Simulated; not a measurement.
# Pt3Yb, HSE06: a self-consistent calculation at fixed positions

Program: an electronic-structure code (development build), plane waves with its own PAW datasets. The cell matches entry 1522642 of the Crystallography Open Database, at 0.995 times its volume per atom.

## Input

Lengths are in Å, energies in eV and positions fractional. Keys for the starting density, mixing and convergence are left out.

```yaml
crystal:
  lattice:
    - [4.074153, 0.0, 0.0]
    - [0.0, 4.074153, 0.0]
    - [0.0, 0.0, 4.074153]
  atoms:
    - { symbol: Pt, position: [0.0, 0.5, 0.5] }
    - { symbol: Pt, position: [0.5, 0.0, 0.5] }
    - { symbol: Pt, position: [0.5, 0.5, 0.0] }
    - { symbol: Yb, position: [0.0, 0.0, 0.0] }
kpoints:
  mp_grid: { grid: [3, 3, 3], shift: [0, 0, 0] }
magnetization:
  spin_polarized: false
scf:
  occupations: { method: cold, width: 0.0199 }
hamiltonian:
  pseudopotentials: { kind: paw }
  xc: hse06
basis:
  ecutwfc: 420
```

## Result

The hybrid ran on the mesh above. Its free energy and density were then corrected to a 5×5×5 mesh, by adding the change that a PBE run showed between the two meshes.

- Free energy: -51371.9722 eV per cell, -12842.9930 eV per atom (its zero depends on the PAW datasets)
- Valence electrons: 78
- Spin: not polarised

Electrons near each atom are the smooth valence density's integral over a sphere (radii in Å: Pt 1.40, Yb 1.40). The spheres may overlap, only waves up to 11 Å⁻¹ are summed, and the values aren't ionic charges.

| Atom | Electrons |
|---|---|
| Pt 1 | 17.01 |
| Pt 2 | 17.01 |
| Pt 3 | 17.01 |
| Yb 4 | 22.36 |

Long-wave Fourier components of the smooth valence density, as its integral over the cell times exp(-iG·r), in electrons:

| h k l | d, Å | Re | Im |
|---|---|---|---|
| 0 0 1 | 4.074 | 5.58 | 0.00 |
| 0 1 0 | 4.074 | 5.58 | 0.00 |
| 1 0 0 | 4.074 | 5.58 | 0.00 |
| 0 1 1 | 2.881 | 5.63 | 0.00 |
| 0 1 -1 | 2.881 | 5.63 | 0.00 |
| 1 0 1 | 2.881 | 5.63 | 0.00 |
| 1 0 -1 | 2.881 | 5.62 | 0.00 |
| 1 1 0 | 2.881 | 5.63 | 0.00 |
| 1 -1 0 | 2.881 | 5.63 | 0.00 |
| 1 1 1 | 2.352 | 38.4 | 0.00 |
| 1 1 -1 | 2.352 | 38.5 | 0.00 |
| 1 -1 1 | 2.352 | 38.4 | 0.00 |
| 1 -1 -1 | 2.352 | 38.5 | 0.00 |
| 0 0 2 | 2.037 | 31.9 | 0.00 |

This state isn't known to be the ground state.
